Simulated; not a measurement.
# MnI2, a composed functional: a self-consistent calculation at fixed positions

Program: an electronic-structure code (development build), plane waves with its own PAW datasets. The cell is strained, with displaced atoms. It was generated, and needn't be a real material.

## Input

Lengths are in Å, energies in eV and positions fractional. Keys for the starting density, mixing and convergence are left out.

```yaml
crystal:
  lattice:
    - [4.178626, 0.014762, 0.006365]
    - [-2.076529, 3.613256, -0.002722]
    - [0.010435, 0.000871, 6.823213]
  atoms:
    - { symbol: Mn, position: [0.990531, 0.022658, 0.003266], spin: 4.5 }
    - { symbol: I, position: [0.363704, 0.675245, 0.257082] }
    - { symbol: I, position: [0.672574, 0.34377, 0.747042] }
kpoints:
  mp_grid: { grid: [3, 3, 2], shift: [0, 0, 0] }
magnetization:
  spin_polarized: true
scf:
  occupations: { method: fermi_dirac, width: 0.037 }
hamiltonian:
  pseudopotentials: { kind: paw }
  xc:
    exchange: pbe
    correlation: pbe
    exx: { coeff: 0.454, omega: 0.189 }
basis:
  ecutwfc: 420
```

## Result

The hybrid ran on the mesh above. Its free energy and density were then corrected to a 5×5×3 mesh, by adding the change that a PBE run showed between the two meshes.

- Free energy: -18944.2563 eV per cell, -6314.7521 eV per atom (its zero depends on the PAW datasets)
- Valence electrons: 49
- k-points at the start of the run: 10
- Spin: collinear
- Total spin moment of the cell: about 5.0 μB

Electrons near each atom are the smooth valence density's integral over a sphere (radii in Å: Mn 1.40, I 1.40). The spheres may overlap, only waves up to 11 Å⁻¹ are summed, and the values aren't ionic charges. The spin moments are the program's own, from other spheres that don't overlap.

| Atom | Electrons | Spin moment, μB |
|---|---|---|
| Mn 1 | 13.60 | 4.70 |
| I 2 | 15.14 | 0.04 |
| I 3 | 15.14 | 0.04 |

Long-wave Fourier components of the smooth valence density, as its integral over the cell times exp(-iG·r), in electrons:

| h k l | d, Å | Re | Im |
|---|---|---|---|
| 0 0 1 | 6.823 | 12.6 | -0.26 |
| 1 0 0 | 3.630 | -1.91 | 2.19 |
| 0 1 0 | 3.621 | -0.65 | -0.90 |
| 1 -1 0 | 3.608 | 1.07 | 2.81 |
| 0 0 2 | 3.412 | -11.4 | 0.13 |
| 1 0 1 | 3.209 | -6.56 | 2.63 |
| 1 0 -1 | 3.201 | 28.5 | -0.96 |
| 0 1 1 | 3.199 | 29.1 | -3.08 |
| 0 1 -1 | 3.198 | -7.57 | -0.45 |
| 1 -1 1 | 3.193 | 29.9 | 0.61 |
| 1 -1 -1 | 3.186 | -8.64 | 3.16 |
| 1 0 2 | 2.490 | 19.3 | -1.26 |
| 0 1 2 | 2.483 | 16.5 | -2.32 |
| 0 1 -2 | 2.483 | 18.3 | -1.24 |

This state isn't known to be the ground state.
